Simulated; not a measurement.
# P2As4Zn2, LDA: a self-consistent calculation at fixed positions

Program: an electronic-structure code (development build), plane waves with its own PAW datasets. The cell is a known structure type with other elements put in, then strained and with its atoms displaced. It was generated, and needn't be a real material.

## Input

Lengths are in Å, energies in eV and positions fractional. Keys for the starting density, mixing and convergence are left out.

```yaml
crystal:
  lattice:
    - [0.143917, 5.966848, -0.078796]
    - [5.606247, 0.143917, 0.050532]
    - [2.82455, 3.134178, -5.457598]
  atoms:
    - { symbol: P, position: [0.494461, 0.489097, 0.987505] }
    - { symbol: P, position: [0.243531, 0.765128, 0.494162] }
    - { symbol: As, position: [0.383285, 0.364938, 0.723887] }
    - { symbol: As, position: [0.642259, 0.129365, 0.234254] }
    - { symbol: As, position: [0.877616, 0.88837, 0.742039] }
    - { symbol: As, position: [0.096769, 0.621051, 0.257598] }
    - { symbol: Zn, position: [0.996416, 0.014672, 0.986306] }
    - { symbol: Zn, position: [0.747773, 0.251334, 0.508455] }
kpoints:
  mp_grid: { grid: [4, 4, 4], shift: [0.0, 0.0, 0.0] }
magnetization:
  spin_polarized: false
scf:
  occupations: { method: fermi_dirac }
  lower_state_search: "off"
hamiltonian:
  pseudopotentials: { kind: paw }
  xc: lda
basis:
  ecutwfc: 420
```

## Result

- Free energy: -27037.3422 eV per cell, -3379.6678 eV per atom (its zero depends on the PAW datasets)
- Energy extrapolated to zero smearing: -27037.2616 eV per cell
- Valence electrons: 94
- k-points at the start of the run: 36
- Spin: not polarised

Electrons near each atom are the smooth valence density's integral over a sphere (radii in Å: P 1.39, As 1.40, Zn 1.40). The spheres may overlap, only waves up to 11 Å⁻¹ are summed, and the values aren't ionic charges.

| Atom | Electrons |
|---|---|
| P 1 | 4.26 |
| P 2 | 4.35 |
| As 3 | 14.13 |
| As 4 | 14.08 |
| As 5 | 14.12 |
| As 6 | 14.02 |
| Zn 7 | 11.55 |
| Zn 8 | 11.64 |

Long-wave Fourier components of the smooth valence density, as its integral over the cell times exp(-iG·r), in electrons:

| h k l | d, Å | Re | Im |
|---|---|---|---|
| 0 0 1 | 5.441 | -2.14 | 1.50 |
| 1 0 1 | 5.291 | 8.29 | -6.68 |
| 1 0 0 | 5.166 | 9.18 | 10.1 |
| 0 1 0 | 5.019 | 8.01 | -9.98 |
| 0 1 1 | 4.941 | 10.4 | 8.14 |
| 1 1 1 | 4.187 | 0.03 | 1.11 |
| 1 -1 0 | 3.983 | 0.04 | -0.97 |
| 1 1 2 | 3.327 | 27.1 | -41.5 |
| 1 1 0 | 3.310 | 22.1 | 41.8 |
| 1 -1 1 | 3.265 | 18.4 | 44.1 |
| 1 -1 -1 | 3.165 | 18.6 | -39.9 |
| 1 0 2 | 3.138 | 6.14 | 9.29 |
| 0 1 -1 | 3.072 | 7.16 | 3.65 |
| 1 0 -1 | 3.060 | 5.46 | -3.26 |

This state isn't known to be the ground state.
